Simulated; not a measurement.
# K4Au16Sn8, a composed functional: a self-consistent calculation at fixed positions

Program: an electronic-structure code (development build), plane waves with its own PAW datasets. The cell is a crystal's, with a point defect. It was generated, and needn't be a real material.

## Input

Lengths are in Å, energies in eV and positions fractional. Keys for the starting density, mixing and convergence are left out.

```yaml
crystal:
  lattice:
    - [-0.48266, 8.60427, 8.009753]
    - [4.427446, -4.444841, 3.898184]
    - [4.756923, 4.368249, -4.337471]
  atoms:
    - { symbol: K, position: [0.242122, 0.772087, 0.277356] }
    - { symbol: K, position: [0.760299, 0.256246, 0.74435] }
    - { symbol: K, position: [0.00363, 0.507917, 0.511553] }
    - { symbol: K, position: [0.495933, 0.01319, 0.993484] }
    - { symbol: Au, position: [0.114928, 0.096226, 0.157938] }
    - { symbol: Au, position: [0.61554, 0.629322, 0.676203] }
    - { symbol: Sn, position: [0.390635, 0.692552, 0.636018] }
    - { symbol: Au, position: [0.891496, 0.172503, 0.127876] }
    - { symbol: Au, position: [0.457801, 0.483009, 0.256826] }
    - { symbol: Au, position: [0.96916, 0.992193, 0.722515] }
    - { symbol: Au, position: [0.028369, 0.714141, 0.98517] }
    - { symbol: Au, position: [0.511702, 0.228516, 0.466027] }
    - { symbol: Au, position: [0.363901, 0.060723, 0.629181] }
    - { symbol: Au, position: [0.872495, 0.574907, 0.126369] }
    - { symbol: Au, position: [0.125664, 0.124028, 0.557968] }
    - { symbol: Au, position: [0.640812, 0.645575, 0.089488] }
    - { symbol: Au, position: [0.223509, 0.519532, 0.779682] }
    - { symbol: Au, position: [0.711395, 0.021742, 0.26881] }
    - { symbol: Au, position: [0.286667, 0.289795, 0.007801] }
    - { symbol: Au, position: [0.781476, 0.786179, 0.542647] }
    - { symbol: Sn, position: [0.305714, 0.299415, 0.41259] }
    - { symbol: Sn, position: [0.794538, 0.826596, 0.93906] }
    - { symbol: Au, position: [0.197127, 0.887449, 0.791224] }
    - { symbol: Sn, position: [0.698594, 0.400661, 0.304077] }
    - { symbol: Sn, position: [0.432557, 0.447424, 0.82351] }
    - { symbol: Sn, position: [0.955954, 0.973586, 0.360151] }
    - { symbol: Sn, position: [0.054155, 0.322926, 0.950776] }
    - { symbol: Sn, position: [0.549587, 0.829859, 0.471955] }
kpoints:
  mp_grid: { grid: [2, 3, 3], shift: [0.0, 0.0, 0.5] }
magnetization:
  spin_polarized: false
scf:
  occupations: { method: fermi_dirac }
  lower_state_search: "off"
hamiltonian:
  pseudopotentials: { kind: paw }
  xc: { exchange: pbe, correlation: lda }
basis:
  ecutwfc: 420
```

## Result

- Free energy: -266756.8624 eV per cell, -9527.0308 eV per atom (its zero depends on the PAW datasets)
- Energy extrapolated to zero smearing: -266756.7009 eV per cell
- Valence electrons: 452
- k-points at the start of the run: 10
- Spin: not polarised

Electrons near each atom are the smooth valence density's integral over a sphere (radii in Å: K 1.40, Au 1.40, Sn 1.40). The spheres may overlap, only waves up to 11 Å⁻¹ are summed, and the values aren't ionic charges.

| Atom | Electrons |
|---|---|
| K 1 | 7.87 |
| K 2 | 7.86 |
| K 3 | 7.86 |
| K 4 | 7.87 |
| Au 5 | 17.97 |
| Au 6 | 18.07 |
| Sn 7 | 12.61 |
| Au 8 | 18.04 |
| Au 9 | 17.98 |
| Au 10 | 18.03 |
| Au 11 | 18.00 |
| Au 12 | 18.01 |
| Au 13 | 18.04 |
| Au 14 | 18.02 |
| Au 15 | 18.08 |
| Au 16 | 17.94 |
| Au 17 | 18.01 |
| Au 18 | 17.95 |
| Au 19 | 17.95 |
| Au 20 | 17.98 |
| Sn 21 | 12.42 |
| Sn 22 | 12.35 |
| Au 23 | 17.87 |
| Sn 24 | 12.26 |
| Sn 25 | 12.45 |
| Sn 26 | 12.42 |
| Sn 27 | 12.35 |
| Sn 28 | 12.46 |

Long-wave Fourier components of the smooth valence density, as its integral over the cell times exp(-iG·r), in electrons:

| h k l | d, Å | Re | Im |
|---|---|---|---|
| 1 0 0 | 11.697 | 6.47 | -6.71 |
| 0 0 1 | 7.498 | -0.54 | 3.64 |
| 0 1 0 | 7.079 | 13.3 | 1.26 |
| 1 0 -1 | 6.379 | -1.18 | 0.43 |
| 1 -1 0 | 6.368 | 100 | 0.14 |
| 1 0 1 | 6.248 | 106 | 0.69 |
| 0 1 -1 | 6.008 | 1.14 | 0.14 |
| 2 0 0 | 5.848 | -0.20 | -0.37 |
| 1 1 0 | 5.787 | 1.54 | -3.62 |
| 1 -1 1 | 5.511 | -6.17 | 2.96 |
| 1 1 -1 | 5.193 | -7.69 | 5.75 |
| 2 -1 0 | 4.768 | -16.0 | 1.84 |
| 2 0 -1 | 4.664 | -9.38 | 6.94 |
| 0 1 1 | 4.575 | -65.1 | 7.26 |

This state isn't known to be the ground state.
